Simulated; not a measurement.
# Mo3B2, a composed functional: a self-consistent calculation at fixed positions

Program: an electronic-structure code (development build), plane waves with its own PAW datasets. The cell is a crystal's, with a point defect. It was generated, and needn't be a real material.

## Input

Lengths are in Å, energies in eV and positions fractional. Keys for the starting density, mixing and convergence are left out.

```yaml
crystal:
  lattice:
    - [-2.854925, 2.726018, 2.394876]
    - [2.824907, -2.737994, 2.373759]
    - [2.809968, 2.693037, -2.408894]
  atoms:
    - { symbol: Mo, position: [0.680595, 0.212152, 0.836889] }
    - { symbol: Mo, position: [0.146401, 0.337096, 0.509043] }
    - { symbol: Mo, position: [0.799121, 0.707994, 0.452552] }
    - { symbol: B, position: [0.153956, 0.1653, 0.013801] }
    - { symbol: B, position: [0.741351, 0.7252, 0.969396] }
kpoints:
  mp_grid: { grid: [5, 5, 5], shift: [0.0, 0.0, 0.0] }
magnetization:
  spin_polarized: false
scf:
  occupations: { method: tetrahedron }
  lower_state_search: "off"
hamiltonian:
  pseudopotentials: { kind: paw }
  xc: { exchange: r2scan, correlation: pbesol }
basis:
  ecutwfc: 500
```

## Result

- Free energy: -15236.3173 eV per cell, -3047.2635 eV per atom (its zero depends on the PAW datasets)
- Valence electrons: 48
- k-points at the start of the run: 63
- Spin: not polarised

Electrons near each atom are the smooth valence density's integral over a sphere (radii in Å: Mo 1.40, B 1.15). The spheres may overlap, only waves up to 11 Å⁻¹ are summed, and the values aren't ionic charges.

| Atom | Electrons |
|---|---|
| Mo 1 | 12.67 |
| Mo 2 | 12.83 |
| Mo 3 | 12.86 |
| B 4 | 2.94 |
| B 5 | 3.11 |

Long-wave Fourier components of the smooth valence density, as the integral over the cell of the density times exp(-iG·r), in electrons:

| h k l | d, Å | Re | Im |
|---|---|---|---|
| 1 -1 0 | 3.938 | 6.00 | 1.76 |
| 0 0 1 | 3.874 | -10.0 | 6.06 |
| 1 0 -1 | 3.663 | -4.77 | 7.47 |
| 0 1 0 | 3.617 | -4.39 | -7.58 |
| 0 1 -1 | 3.589 | -1.37 | -7.08 |
| 1 0 0 | 3.570 | 5.37 | 9.92 |
| 1 -1 -1 | 2.817 | -9.37 | 3.67 |
| 1 -1 1 | 2.709 | -9.54 | -10.7 |
| 1 1 -1 | 2.384 | 15.3 | -4.03 |
| 2 -1 -1 | 2.233 | -11.0 | -8.14 |
| 1 -2 0 | 2.217 | -9.01 | -9.38 |
| 1 0 -2 | 2.215 | 13.5 | -0.55 |
| 0 1 1 | 2.190 | 10.4 | -1.53 |
| 2 -1 0 | 2.185 | 12.2 | 0.80 |

This state isn't known to be the ground state.
